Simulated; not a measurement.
# Ba2O7YCu3, PBE: a self-consistent calculation at fixed positions

Program: an electronic-structure code (development build), plane waves with its own PAW datasets. The cell is strained, with displaced atoms. It was generated, and needn't be a real material.

## Input

Lengths are in Å, energies in eV and positions fractional. Keys for the starting density, mixing and convergence are left out.

```yaml
crystal:
  lattice:
    - [3.666059, 0.039739, 0.069203]
    - [0.040627, 3.881456, 0.008732]
    - [0.206902, 0.025537, 11.514151]
  atoms:
    - { symbol: Ba, position: [0.469962, 0.523339, 0.194218] }
    - { symbol: Ba, position: [0.481604, 0.522073, 0.829632] }
    - { symbol: O, position: [0.968957, 0.530772, 0.011909] }
    - { symbol: O, position: [0.008364, 0.016575, 0.167] }
    - { symbol: O, position: [0.016062, 0.030919, 0.825672] }
    - { symbol: "Y", position: [0.508826, 0.505049, 0.498204] }
    - { symbol: O, position: [0.51772, 0.961581, 0.380238] }
    - { symbol: O, position: [0.502953, 0.981805, 0.623178] }
    - { symbol: Cu, position: [0.056931, 0.030619, 0.993279] }
    - { symbol: Cu, position: [0.013558, 0.971479, 0.334199] }
    - { symbol: Cu, position: [0.003729, 0.017729, 0.658696] }
    - { symbol: O, position: [0.012066, 0.489443, 0.372209] }
    - { symbol: O, position: [0.979095, 0.507645, 0.64021] }
kpoints:
  mp_grid: { grid: [5, 5, 2], shift: [0.0, 0.0, 0.5] }
magnetization:
  spin_polarized: false
scf:
  occupations: { method: fermi_dirac }
  lower_state_search: "off"
hamiltonian:
  pseudopotentials: { kind: paw }
  xc: pbe
basis:
  ecutwfc: 420
```

## Result

- Free energy: -39599.9794 eV per cell, -3046.1523 eV per atom (its zero depends on the PAW datasets)
- Energy extrapolated to zero smearing: -39599.9193 eV per cell
- Valence electrons: 130
- k-points at the start of the run: 25
- Spin: not polarised

Electrons near each atom are the smooth valence density's integral over a sphere (radii in Å: Ba 1.40, O 0.95, Y 1.40, Cu 1.40). The spheres may overlap, only waves up to 11 Å⁻¹ are summed, and the values aren't ionic charges.

| Atom | Electrons |
|---|---|
| Ba 1 | 7.53 |
| Ba 2 | 7.48 |
| O 3 | 5.60 |
| O 4 | 5.66 |
| O 5 | 5.69 |
| Y 6 | 8.99 |
| O 7 | 5.73 |
| O 8 | 5.71 |
| Cu 9 | 18.97 |
| Cu 10 | 19.55 |
| Cu 11 | 19.61 |
| O 12 | 5.71 |
| O 13 | 5.68 |

Long-wave Fourier components of the smooth valence density, as its integral over the cell times exp(-iG·r), in electrons:

| h k l | d, Å | Re | Im |
|---|---|---|---|
| 0 0 1 | 11.508 | -8.47 | -0.25 |
| 0 0 2 | 5.754 | -0.57 | 1.33 |
| 0 1 0 | 3.881 | 35.0 | 0.89 |
| 0 0 3 | 3.836 | 40.7 | 3.03 |
| 0 1 1 | 3.682 | 5.62 | -2.97 |
| 0 1 -1 | 3.673 | -3.47 | -5.11 |
| 1 0 0 | 3.664 | 44.8 | -7.13 |
| 1 0 1 | 3.529 | 9.93 | -4.99 |
| 1 0 -1 | 3.454 | 12.0 | -5.82 |
| 0 1 2 | 3.223 | -10.8 | -2.43 |
| 0 1 -2 | 3.212 | -4.22 | -2.15 |
| 1 0 2 | 3.143 | -0.23 | -3.18 |
| 1 0 -2 | 3.040 | -4.15 | -1.06 |
| 0 0 4 | 2.877 | -15.2 | 1.44 |

This state isn't known to be the ground state.
